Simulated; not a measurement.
# DyAs3, r2SCAN +U: a self-consistent calculation at fixed positions

Program: an electronic-structure code (development build), plane waves with its own PAW datasets. The cell is a known structure type with other elements put in, then strained and with its atoms displaced. It was generated, and needn't be a real material.

## Input

Lengths are in Å, energies in eV and positions fractional. Keys for the starting density, mixing and convergence are left out.

```yaml
crystal:
  lattice:
    - [4.314527, 0.010435, 0.014]
    - [0.010435, 4.383074, 0.024294]
    - [0.014, 0.024294, 4.321955]
  atoms:
    - { symbol: Dy, position: [0.005472, 0.000803, 0.989757] }
    - { symbol: As, position: [0.01875, 0.497492, 0.478089] }
    - { symbol: As, position: [0.517771, 0.004744, 0.509864] }
    - { symbol: As, position: [0.516758, 0.505319, 0.009351] }
kpoints:
  mp_grid: { grid: [4, 4, 4], shift: [0.5, 0.5, 0.5] }
magnetization:
  spin_polarized: false
scf:
  occupations: { method: cold, width: 0.0362 }
hamiltonian:
  pseudopotentials: { kind: paw }
  xc: r2scan
  hubbard:
    projectors: all-electron-ortho-atomic
    sites: [{ species: Dy, l: f, u: 4.93, j: 0.95 }]
basis:
  ecutwfc: 500
```

## Result

- Free energy: -25208.0980 eV per cell, -6302.0245 eV per atom (its zero depends on the PAW datasets)
- Energy extrapolated to zero smearing: -25208.0972 eV per cell
- Valence electrons: 65
- k-points at the start of the run: 32
- Spin: not polarised

Electrons near each atom are the smooth valence density's integral over a sphere (radii in Å: Dy 1.40, As 1.40). The spheres may overlap, only waves up to 11 Å⁻¹ are summed, and the values aren't ionic charges.

| Atom | Electrons |
|---|---|
| Dy 1 | 17.81 |
| As 2 | 13.94 |
| As 3 | 13.96 |
| As 4 | 13.95 |

Eigenvalues of the Hubbard occupation matrices (for one spin):

- Dy 1 4f: 0.04 0.05 0.60 1.00 1.00 1.00 1.00

Long-wave Fourier components of the smooth valence density, as its integral over the cell times exp(-iG·r), in electrons:

| h k l | d, Å | Re | Im |
|---|---|---|---|
| 0 1 0 | 4.383 | 3.38 | -0.23 |
| 0 0 1 | 4.322 | 3.44 | -0.62 |
| 1 0 0 | 4.314 | 3.40 | 0.68 |
| 0 1 1 | 3.095 | 2.45 | 4.21 |
| 1 1 0 | 3.082 | 2.55 | 0.58 |
| 1 -1 0 | 3.067 | 2.58 | 1.10 |
| 1 0 1 | 3.063 | 2.48 | 0.10 |
| 0 1 -1 | 3.060 | 2.36 | -2.70 |
| 1 0 -1 | 3.043 | 2.74 | 1.30 |
| 1 1 1 | 2.524 | 37.1 | -2.92 |
| 1 -1 -1 | 2.505 | 36.8 | -3.66 |
| 1 -1 1 | 2.498 | 36.9 | -1.97 |
| 1 1 -1 | 2.495 | 36.7 | -4.59 |
| 0 2 0 | 2.191 | 32.8 | -0.84 |

This state isn't known to be the ground state.
